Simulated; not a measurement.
# Cl3Cd6S4Ge4, r2SCAN: a self-consistent calculation at fixed positions

Program: an electronic-structure code (development build), plane waves with its own PAW datasets. The cell is a stack of two films. It was generated, and needn't be a real material.

## Input

Lengths are in Å, energies in eV and positions fractional. Keys for the starting density, mixing and convergence are left out.

```yaml
crystal:
  lattice:
    - [4.746369, 0.032006, 0.026851]
    - [-0.026512, -3.800462, -0.017987]
    - [0.139939, 0.113171, 24.18779]
  atoms:
    - { symbol: Cl, position: [0.273852, 0.472815, 0.097503] }
    - { symbol: Cl, position: [0.779228, 0.491533, 0.285152] }
    - { symbol: Cl, position: [0.274589, 0.470053, 0.477567] }
    - { symbol: Cd, position: [0.782384, 0.976576, 0.160021] }
    - { symbol: Cd, position: [0.287804, 0.966678, 0.349593] }
    - { symbol: Cd, position: [0.784601, 0.984719, 0.542236] }
    - { symbol: Cd, position: [0.780507, 0.96709, 0.031378] }
    - { symbol: Cd, position: [0.277009, 0.971735, 0.223634] }
    - { symbol: Cd, position: [0.778405, 0.976431, 0.41679] }
    - { symbol: S, position: [0.754856, 0.547795, 0.842724] }
    - { symbol: S, position: [0.243279, 0.049449, 0.925885] }
    - { symbol: S, position: [0.240992, 0.558892, 0.638245] }
    - { symbol: S, position: [0.749798, 0.045127, 0.723386] }
    - { symbol: Ge, position: [0.860868, 0.549406, 0.937581] }
    - { symbol: Ge, position: [0.361159, 0.036622, 0.835226] }
    - { symbol: Ge, position: [0.144691, 0.545476, 0.733107] }
    - { symbol: Ge, position: [0.638839, 0.045446, 0.629337] }
kpoints:
  mp_grid: { grid: [4, 5, 1], shift: [0.5, 0.0, 0.0] }
magnetization:
  spin_polarized: false
scf:
  occupations: { method: fermi_dirac }
  lower_state_search: "off"
hamiltonian:
  pseudopotentials: { kind: paw }
  xc: r2scan
basis:
  ecutwfc: 500
```

## Result

- Free energy: -73696.2046 eV per cell, -4335.0709 eV per atom (its zero depends on the PAW datasets)
- Energy extrapolated to zero smearing: -73696.1186 eV per cell
- Valence electrons: 221
- k-points at the start of the run: 10
- Spin: not polarised

Electrons near each atom are the smooth valence density's integral over a sphere (radii in Å: Cl 1.28, Cd 1.40, S 1.32, Ge 1.40). The spheres may overlap, only waves up to 11 Å⁻¹ are summed, and the values aren't ionic charges.

| Atom | Electrons |
|---|---|
| Cl 1 | 6.13 |
| Cl 2 | 6.14 |
| Cl 3 | 6.13 |
| Cd 4 | 18.59 |
| Cd 5 | 18.60 |
| Cd 6 | 18.76 |
| Cd 7 | 18.58 |
| Cd 8 | 18.61 |
| Cd 9 | 18.59 |
| S 10 | 5.25 |
| S 11 | 5.30 |
| S 12 | 5.22 |
| S 13 | 5.23 |
| Ge 14 | 12.66 |
| Ge 15 | 12.68 |
| Ge 16 | 12.59 |
| Ge 17 | 12.94 |

Long-wave Fourier components of the smooth valence density, as its integral over the cell times exp(-iG·r), in electrons:

| h k l | d, Å | Re | Im |
|---|---|---|---|
| 0 0 1 | 24.186 | -4.67 | -13.7 |
| 0 0 2 | 12.093 | -1.73 | -0.10 |
| 0 0 3 | 8.062 | -2.04 | 1.65 |
| 0 0 4 | 6.046 | -8.20 | 10.3 |
| 0 0 5 | 4.837 | 21.0 | 7.73 |
| 1 0 0 | 4.746 | 5.88 | 27.1 |
| 1 0 1 | 4.667 | 5.45 | 0.56 |
| 1 0 -1 | 4.647 | 10.9 | 0.52 |
| 1 0 2 | 4.435 | 34.2 | 49.3 |
| 1 0 -2 | 4.401 | -13.9 | 50.5 |
| 1 0 3 | 4.110 | 3.40 | -8.51 |
| 1 0 -3 | 4.070 | 2.10 | 4.25 |
| 0 0 6 | 4.031 | 3.23 | -26.2 |
| 0 1 0 | 3.800 | 77.4 | 14.2 |

This state isn't known to be the ground state.
